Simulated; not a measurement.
# Si2HoRe2, PBE: a self-consistent calculation at fixed positions

Program: an electronic-structure code (development build), plane waves with its own PAW datasets. The cell is a known structure type with other elements put in, at an estimated volume. It was generated, and needn't be a real material.

## Input

Lengths are in Å, energies in eV and positions fractional. Keys for the starting density, mixing and convergence are left out.

```yaml
crystal:
  lattice:
    - [0.0, 3.95632122, 0.0]
    - [3.95632122, 0.0, 0.0]
    - [1.97816061, 1.97816061, -5.38886824]
  atoms:
    - { symbol: Si, position: [0.3861, 0.3861, 0.2278] }
    - { symbol: Si, position: [0.6139, 0.6139, 0.7722] }
    - { symbol: Ho, position: [0.0, 0.0, 0.0] }
    - { symbol: Re, position: [0.75, 0.25, 0.5] }
    - { symbol: Re, position: [0.25, 0.75, 0.5] }
kpoints:
  mp_grid: { grid: [5, 5, 4], shift: [0.0, 0.0, 0.0] }
magnetization:
  spin_polarized: true
scf:
  occupations: { method: fermi_dirac }
hamiltonian:
  pseudopotentials: { kind: paw }
  xc: pbe
basis:
  ecutwfc: 420
```

## Result

- Free energy: -34329.2001 eV per cell, -6865.8400 eV per atom (its zero depends on the PAW datasets)
- Energy extrapolated to zero smearing: -34329.0818 eV per cell
- Valence electrons: 59
- k-points at the start of the run: 33
- Spin: collinear
- Total spin moment of the cell: about 3.6 μB

Electrons near each atom are the smooth valence density's integral over a sphere (radii in Å: Si 1.40, Ho 1.40, Re 1.40). The spheres may overlap, only waves up to 11 Å⁻¹ are summed, and the values aren't ionic charges. The spin moments are the program's own, from other spheres that don't overlap.

| Atom | Electrons | Spin moment, μB |
|---|---|---|
| Si 1 | 4.01 | 0.00 |
| Si 2 | 4.01 | 0.00 |
| Ho 3 | 18.94 | 3.58 |
| Re 4 | 13.88 | 0.01 |
| Re 5 | 13.88 | 0.01 |

Long-wave Fourier components of the smooth valence density, as its integral over the cell times exp(-iG·r), in electrons:

| h k l | d, Å | Re | Im |
|---|---|---|---|
| 0 0 1 | 5.389 | -6.04 | 0.00 |
| 0 1 0 | 3.714 | 12.7 | 0.00 |
| 0 1 1 | 3.714 | 12.7 | 0.00 |
| 1 0 0 | 3.714 | 12.7 | 0.00 |
| 1 0 1 | 3.714 | 12.7 | 0.00 |
| 1 1 1 | 2.797 | -0.56 | 0.00 |
| 1 -1 0 | 2.797 | -0.56 | 0.00 |
| 0 0 2 | 2.694 | 25.4 | 0.00 |
| 0 1 2 | 2.660 | 13.2 | 0.00 |
| 0 1 -1 | 2.660 | 13.2 | 0.00 |
| 1 0 2 | 2.660 | 13.2 | 0.00 |
| 1 0 -1 | 2.660 | 13.2 | 0.00 |
| 1 1 0 | 2.483 | 24.7 | 0.00 |
| 1 1 2 | 2.483 | 24.7 | 0.00 |

This state isn't known to be the ground state. An open f shell has many self-consistent states, and a run often ends in a higher one.
